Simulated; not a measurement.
# Mg2K2As2, r2SCAN: a self-consistent calculation at fixed positions

Program: an electronic-structure code (development build), plane waves with its own PAW datasets. The cell is a known structure type with other elements put in, at an estimated volume. It was generated, and needn't be a real material.

## Input

Lengths are in Å, energies in eV and positions fractional. Keys for the starting density, mixing and convergence are left out.

```yaml
crystal:
  lattice:
    - [4.672505, 0.0, 0.0]
    - [0.0, 4.672505, 0.0]
    - [0.0, 0.0, 7.964233]
  atoms:
    - { symbol: Mg, position: [0.0, 0.0, 0.0] }
    - { symbol: Mg, position: [0.5, 0.5, 0.0] }
    - { symbol: K, position: [0.5, 0.0, 0.6456] }
    - { symbol: K, position: [0.0, 0.5, 0.3544] }
    - { symbol: As, position: [0.5, 0.0, 0.2001] }
    - { symbol: As, position: [0.0, 0.5, 0.7999] }
kpoints:
  mp_grid: { grid: [4, 4, 3], shift: [0.5, 0.5, 0.5] }
magnetization:
  spin_polarized: false
scf:
  occupations: { method: fermi_dirac }
  lower_state_search: "off"
hamiltonian:
  pseudopotentials: { kind: paw }
  xc: r2scan
basis:
  ecutwfc: 500
```

## Result

- Free energy: -16671.8844 eV per cell, -2778.6474 eV per atom (its zero depends on the PAW datasets)
- Energy extrapolated to zero smearing: -16671.8844 eV per cell
- Valence electrons: 68
- k-points at the start of the run: 6
- Spin: not polarised

Electrons near each atom are the smooth valence density's integral over a sphere (radii in Å: Mg 1.40, K 1.40, As 1.40). The spheres may overlap, only waves up to 11 Å⁻¹ are summed, and the values aren't ionic charges.

| Atom | Electrons |
|---|---|
| Mg 1 | 8.82 |
| Mg 2 | 8.82 |
| K 3 | 7.83 |
| K 4 | 7.83 |
| As 5 | 14.06 |
| As 6 | 14.06 |

Long-wave Fourier components of the smooth valence density, as its integral over the cell times exp(-iG·r), in electrons:

| h k l | d, Å | Re | Im |
|---|---|---|---|
| 0 0 1 | 7.964 | 17.6 | 0.00 |
| 0 1 1 | 4.030 | 0.00 | -13.0 |
| 0 1 -1 | 4.030 | 0.00 | 13.0 |
| 1 0 1 | 4.030 | 0.00 | 13.0 |
| 1 0 -1 | 4.030 | 0.00 | -13.0 |
| 0 0 2 | 3.982 | -6.82 | 0.00 |
| 1 1 0 | 3.304 | -17.8 | 0.00 |
| 1 -1 0 | 3.304 | -17.8 | 0.00 |
| 1 1 1 | 3.052 | 14.2 | 0.00 |
| 1 1 -1 | 3.052 | 14.2 | 0.00 |
| 1 -1 1 | 3.052 | 14.2 | 0.00 |
| 1 -1 -1 | 3.052 | 14.2 | 0.00 |
| 0 1 2 | 3.031 | 0.00 | -21.8 |
| 0 1 -2 | 3.031 | 0.00 | 21.8 |

This state isn't known to be the ground state.
